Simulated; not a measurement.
# Au4P8Ba2, PBE: a self-consistent calculation at fixed positions

Program: an electronic-structure code (development build), plane waves with its own PAW datasets. The cell is a crystal's, with a point defect. It was generated, and needn't be a real material.

## Input

Lengths are in Å, energies in eV and positions fractional. Keys for the starting density, mixing and convergence are left out.

```yaml
crystal:
  lattice:
    - [-3.211037, 4.451794, -0.097421]
    - [3.48789, -0.036517, 10.880119]
    - [3.109826, 4.377406, 0.097971]
  atoms:
    - { symbol: Au, position: [0.283574, 0.575392, 0.973212] }
    - { symbol: Au, position: [0.95852, 0.91702, 0.311722] }
    - { symbol: P, position: [0.706854, 0.424803, 0.036796] }
    - { symbol: Au, position: [0.065975, 0.067211, 0.716647] }
    - { symbol: Ba, position: [0.130246, 0.248761, 0.136094] }
    - { symbol: Ba, position: [0.88083, 0.752908, 0.885424] }
    - { symbol: P, position: [0.113204, 0.593664, 0.409515] }
    - { symbol: P, position: [0.473462, 0.596734, 0.486896] }
    - { symbol: P, position: [0.526389, 0.907877, 0.462755] }
    - { symbol: P, position: [0.41496, 0.906967, 0.111803] }
    - { symbol: P, position: [0.872476, 0.417068, 0.58679] }
    - { symbol: P, position: [0.519705, 0.403433, 0.493766] }
    - { symbol: P, position: [0.496706, 0.091165, 0.527304] }
    - { symbol: Au, position: [0.619804, 0.094994, 0.889375] }
kpoints:
  mp_grid: { grid: [4, 2, 4], shift: [0.5, 0.5, 0.5] }
magnetization:
  spin_polarized: false
scf:
  occupations: { method: gaussian, width: 0.0121 }
  lower_state_search: "off"
hamiltonian:
  pseudopotentials: { kind: paw }
  xc: pbe
basis:
  ecutwfc: 420
```

## Result

- Free energy: -70543.8724 eV per cell, -5038.8480 eV per atom (its zero depends on the PAW datasets)
- Energy extrapolated to zero smearing: -70543.8718 eV per cell
- Valence electrons: 136
- k-points at the start of the run: 16
- Spin: not polarised

Electrons near each atom are the smooth valence density's integral over a sphere (radii in Å: Au 1.40, P 1.39, Ba 1.40). The spheres may overlap, only waves up to 11 Å⁻¹ are summed, and the values aren't ionic charges.

| Atom | Electrons |
|---|---|
| Au 1 | 17.98 |
| Au 2 | 18.08 |
| P 3 | 4.54 |
| Au 4 | 18.16 |
| Ba 5 | 7.37 |
| Ba 6 | 7.38 |
| P 7 | 5.14 |
| P 8 | 4.79 |
| P 9 | 5.02 |
| P 10 | 5.13 |
| P 11 | 4.98 |
| P 12 | 4.77 |
| P 13 | 5.08 |
| Au 14 | 18.31 |

Long-wave Fourier components of the smooth valence density, as its integral over the cell times exp(-iG·r), in electrons:

| h k l | d, Å | Re | Im |
|---|---|---|---|
| 0 1 0 | 10.767 | 23.5 | 0.43 |
| 0 2 0 | 5.384 | 32.8 | -20.0 |
| 1 -1 0 | 5.105 | 9.34 | 10.3 |
| 0 1 1 | 4.999 | 4.68 | 5.51 |
| 1 0 0 | 4.990 | 11.4 | -5.07 |
| 0 0 1 | 4.888 | 14.0 | 9.13 |
| 1 0 1 | 4.414 | -11.4 | -10.7 |
| 1 -2 0 | 4.309 | 14.8 | -16.4 |
| 0 2 1 | 4.247 | 29.6 | -13.1 |
| 1 1 0 | 4.111 | 17.9 | 20.7 |
| 1 1 1 | 4.086 | 1.55 | 16.6 |
| 1 -1 1 | 4.082 | -16.7 | 6.57 |
| 0 1 -1 | 4.051 | -19.6 | -6.85 |
| 0 3 0 | 3.589 | -1.03 | 0.81 |

This state isn't known to be the ground state.
